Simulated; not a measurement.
# KNbO3, r2SCANh: a self-consistent calculation at fixed positions

Program: an electronic-structure code (development build), plane waves with its own PAW datasets. The cell is a known structure type with other elements put in, at an estimated volume. It was generated, and needn't be a real material.

## Input

Lengths are in Å, energies in eV and positions fractional. Keys for the starting density, mixing and convergence are left out.

```yaml
crystal:
  lattice:
    - [-3.84264, 0.0, 0.0]
    - [0.0, -2.80072, 2.821407]
    - [0.0, 2.80072, 2.821407]
  atoms:
    - { symbol: K, position: [0.0, 0.02736, 0.02736] }
    - { symbol: Nb, position: [0.5, 0.5057, 0.5057], spin: 1.0 }
    - { symbol: O, position: [0.0, 0.5487, 0.5487] }
    - { symbol: O, position: [0.5, 0.0581, 0.5403] }
    - { symbol: O, position: [0.5, 0.5403, 0.0581] }
kpoints:
  mp_grid: { grid: [3, 3, 3], shift: [0, 0, 0] }
magnetization:
  spin_polarized: true
scf:
  occupations: { method: fermi_dirac }
hamiltonian:
  pseudopotentials: { kind: paw }
  xc: r2scanh
basis:
  ecutwfc: 500
```

## Result

The hybrid ran on the mesh above. Its free energy and density were then corrected to a 5×5×5 mesh, by adding the change that an r2SCAN run showed between the two meshes.

- Free energy: -7816.6737 eV per cell, -1563.3347 eV per atom (its zero depends on the PAW datasets)
- Valence electrons: 40
- k-points at the start of the run: 8
- Spin: collinear, with every site's spin moment under 0.01 μB

Electrons near each atom are the smooth valence density's integral over a sphere (radii in Å: K 1.40, Nb 1.40, O 0.95). The spheres may overlap, only waves up to 11 Å⁻¹ are summed, and the values aren't ionic charges.

| Atom | Electrons |
|---|---|
| K 1 | 7.96 |
| Nb 2 | 12.61 |
| O 3 | 5.88 |
| O 4 | 5.88 |
| O 5 | 5.88 |

Long-wave Fourier components of the smooth valence density, as its integral over the cell times exp(-iG·r), in electrons:

| h k l | d, Å | Re | Im |
|---|---|---|---|
| 0 0 1 | 3.975 | -7.40 | 0.21 |
| 0 1 0 | 3.975 | -7.40 | 0.21 |
| 1 0 0 | 3.843 | -7.19 | 0.00 |
| 0 1 1 | 2.821 | 7.14 | 0.59 |
| 0 1 -1 | 2.801 | 6.55 | 0.00 |
| 1 0 1 | 2.763 | 6.64 | 0.80 |
| 1 0 -1 | 2.763 | 6.64 | -0.80 |
| 1 1 0 | 2.763 | 6.64 | 0.80 |
| 1 -1 0 | 2.763 | 6.64 | -0.80 |
| 1 1 1 | 2.274 | 7.58 | -7.21 |
| 1 -1 -1 | 2.274 | 7.58 | 7.21 |
| 1 1 -1 | 2.263 | 9.71 | 0.00 |
| 1 -1 1 | 2.263 | 9.71 | 0.00 |
| 0 0 2 | 1.988 | 13.8 | -6.57 |

This state isn't known to be the ground state.
